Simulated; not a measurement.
# Pb4As2O6Cl4, r2SCAN: a self-consistent calculation at fixed positions

Program: an electronic-structure code (development build), plane waves with its own PAW datasets. The cell is strained, with displaced atoms. It was generated, and needn't be a real material.

## Input

Lengths are in Å, energies in eV and positions fractional. Keys for the starting density, mixing and convergence are left out.

```yaml
crystal:
  lattice:
    - [6.747852, 0.083729, -0.135099]
    - [0.072168, 5.319924, 0.023257]
    - [-0.313657, 0.037653, 9.31518]
  atoms:
    - { symbol: Pb, position: [0.297884, 0.253416, 0.451184] }
    - { symbol: Pb, position: [0.712325, 0.740267, 0.554341] }
    - { symbol: Pb, position: [0.509553, 0.239579, 0.824474] }
    - { symbol: Pb, position: [0.480008, 0.749373, 0.166262] }
    - { symbol: As, position: [0.770993, 0.268465, 0.323152] }
    - { symbol: As, position: [0.241615, 0.770627, 0.686684] }
    - { symbol: O, position: [0.740341, 0.257533, 0.136068] }
    - { symbol: O, position: [0.250379, 0.722663, 0.891485] }
    - { symbol: O, position: [0.58958, 0.029345, 0.366151] }
    - { symbol: O, position: [0.379427, 0.505628, 0.644661] }
    - { symbol: O, position: [0.42395, 0.961543, 0.653503] }
    - { symbol: O, position: [0.598288, 0.447633, 0.350764] }
    - { symbol: Cl, position: [0.231494, 0.23824, 0.097571] }
    - { symbol: Cl, position: [0.743181, 0.721751, 0.897191] }
    - { symbol: Cl, position: [0.899972, 0.251678, 0.648612] }
    - { symbol: Cl, position: [0.125465, 0.786655, 0.35349] }
kpoints:
  mp_grid: { grid: [3, 4, 2], shift: [0.0, 0.0, 0.0] }
magnetization:
  spin_polarized: false
scf:
  occupations: { method: fermi_dirac }
  lower_state_search: "off"
hamiltonian:
  pseudopotentials: { kind: paw }
  xc: r2scan
basis:
  ecutwfc: 500
```

## Result

- Free energy: -65157.8234 eV per cell, -4072.3640 eV per atom (its zero depends on the PAW datasets)
- Energy extrapolated to zero smearing: -65157.6765 eV per cell
- Valence electrons: 150
- k-points at the start of the run: 14
- Spin: not polarised

Electrons near each atom are the smooth valence density's integral over a sphere (radii in Å: Pb 1.40, As 1.40, O 0.95, Cl 1.28). The spheres may overlap, only waves up to 11 Å⁻¹ are summed, and the values aren't ionic charges.

| Atom | Electrons |
|---|---|
| Pb 1 | 11.84 |
| Pb 2 | 11.79 |
| Pb 3 | 11.81 |
| Pb 4 | 11.71 |
| As 5 | 16.23 |
| As 6 | 15.50 |
| O 7 | 5.59 |
| O 8 | 5.46 |
| O 9 | 5.72 |
| O 10 | 5.82 |
| O 11 | 5.90 |
| O 12 | 6.06 |
| Cl 13 | 6.11 |
| Cl 14 | 6.14 |
| Cl 15 | 6.18 |
| Cl 16 | 6.19 |

Long-wave Fourier components of the smooth valence density, as its integral over the cell times exp(-iG·r), in electrons:

| h k l | d, Å | Re | Im |
|---|---|---|---|
| 0 0 1 | 9.307 | -26.7 | 0.95 |
| 1 0 0 | 6.738 | -36.6 | -1.58 |
| 1 0 -1 | 5.603 | -19.3 | -0.54 |
| 1 0 1 | 5.323 | 19.6 | -2.42 |
| 0 1 0 | 5.318 | -0.56 | -1.65 |
| 0 0 2 | 4.653 | -15.2 | 0.15 |
| 0 1 1 | 4.636 | -20.4 | 3.79 |
| 0 1 -1 | 4.599 | 18.1 | 1.48 |
| 1 1 0 | 4.229 | 14.7 | -3.92 |
| 1 -1 0 | 4.122 | -16.0 | -3.02 |
| 1 0 -2 | 3.929 | 19.2 | -0.09 |
| 1 1 -1 | 3.889 | 13.1 | 3.13 |
| 1 -1 -1 | 3.826 | -9.52 | 1.25 |
| 1 1 1 | 3.813 | -6.59 | -4.51 |

This state isn't known to be the ground state.
